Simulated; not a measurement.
# O3TiHo, B3LYP: a self-consistent calculation at fixed positions

Program: an electronic-structure code (development build), plane waves with its own PAW datasets. The cell is a known structure type with other elements put in, at an estimated volume. It was generated, and needn't be a real material.

## Input

Lengths are in Å, energies in eV and positions fractional. Keys for the starting density, mixing and convergence are left out.

```yaml
crystal:
  lattice:
    - [3.785151, 0.0, 0.0]
    - [0.0, 3.785151, 0.0]
    - [0.0, 0.0, 3.785151]
  atoms:
    - { symbol: O, position: [0.5, 0.5, 0.0] }
    - { symbol: O, position: [0.0, 0.5, 0.5] }
    - { symbol: O, position: [0.5, 0.0, 0.5] }
    - { symbol: Ti, position: [0.5, 0.5, 0.5], spin: 1.0 }
    - { symbol: Ho, position: [0.0, 0.0, 0.0], spin: 4.0 }
kpoints:
  mp_grid: { grid: [5, 5, 5], shift: [0, 0, 0] }
magnetization:
  spin_polarized: true
scf:
  occupations: { method: gaussian, width: 0.1085 }
hamiltonian:
  pseudopotentials: { kind: paw }
  xc: b3lyp
basis:
  ecutwfc: 420
```

## Result

- Free energy: -15553.5452 eV per cell, -3110.7090 eV per atom (its zero depends on the PAW datasets)
- Energy extrapolated to zero smearing: -15553.5441 eV per cell
- Valence electrons: 51
- k-points at the start of the run: 10
- Spin: collinear
- Total spin moment of the cell: about 3.1 μB

Electrons near each atom are the smooth valence density's integral over a sphere (radii in Å: O 0.95, Ti 1.40, Ho 1.40). The spheres may overlap, only waves up to 11 Å⁻¹ are summed, and the values aren't ionic charges. The spin moments are the program's own, from other spheres that don't overlap.

| Atom | Electrons | Spin moment, μB |
|---|---|---|
| O 1 | 5.87 | 0.00 |
| O 2 | 5.87 | 0.00 |
| O 3 | 5.87 | 0.00 |
| Ti 4 | 12.72 | -0.09 |
| Ho 5 | 18.87 | 3.28 |

Long-wave Fourier components of the smooth valence density, as the integral over the cell of the density times exp(-iG·r), in electrons:

| h k l | d, Å | Re | Im |
|---|---|---|---|
| 0 0 1 | 3.785 | 2.03 | 0.00 |
| 0 1 0 | 3.785 | 2.03 | 0.00 |
| 1 0 0 | 3.785 | 2.03 | 0.00 |
| 0 1 1 | 2.676 | 14.9 | 0.00 |
| 0 1 -1 | 2.676 | 14.9 | 0.00 |
| 1 0 1 | 2.676 | 14.9 | 0.00 |
| 1 0 -1 | 2.676 | 14.9 | 0.00 |
| 1 1 0 | 2.676 | 14.9 | 0.00 |
| 1 -1 0 | 2.676 | 14.9 | 0.00 |
| 1 1 1 | 2.185 | 15.6 | 0.00 |
| 1 1 -1 | 2.185 | 15.6 | 0.00 |
| 1 -1 1 | 2.185 | 15.6 | 0.00 |
| 1 -1 -1 | 2.185 | 15.6 | 0.00 |
| 0 0 2 | 1.893 | 21.8 | 0.00 |

This state isn't known to be the ground state. A hybrid can settle in a wrong state on a partly filled d or f shell, so these values are doubtful.
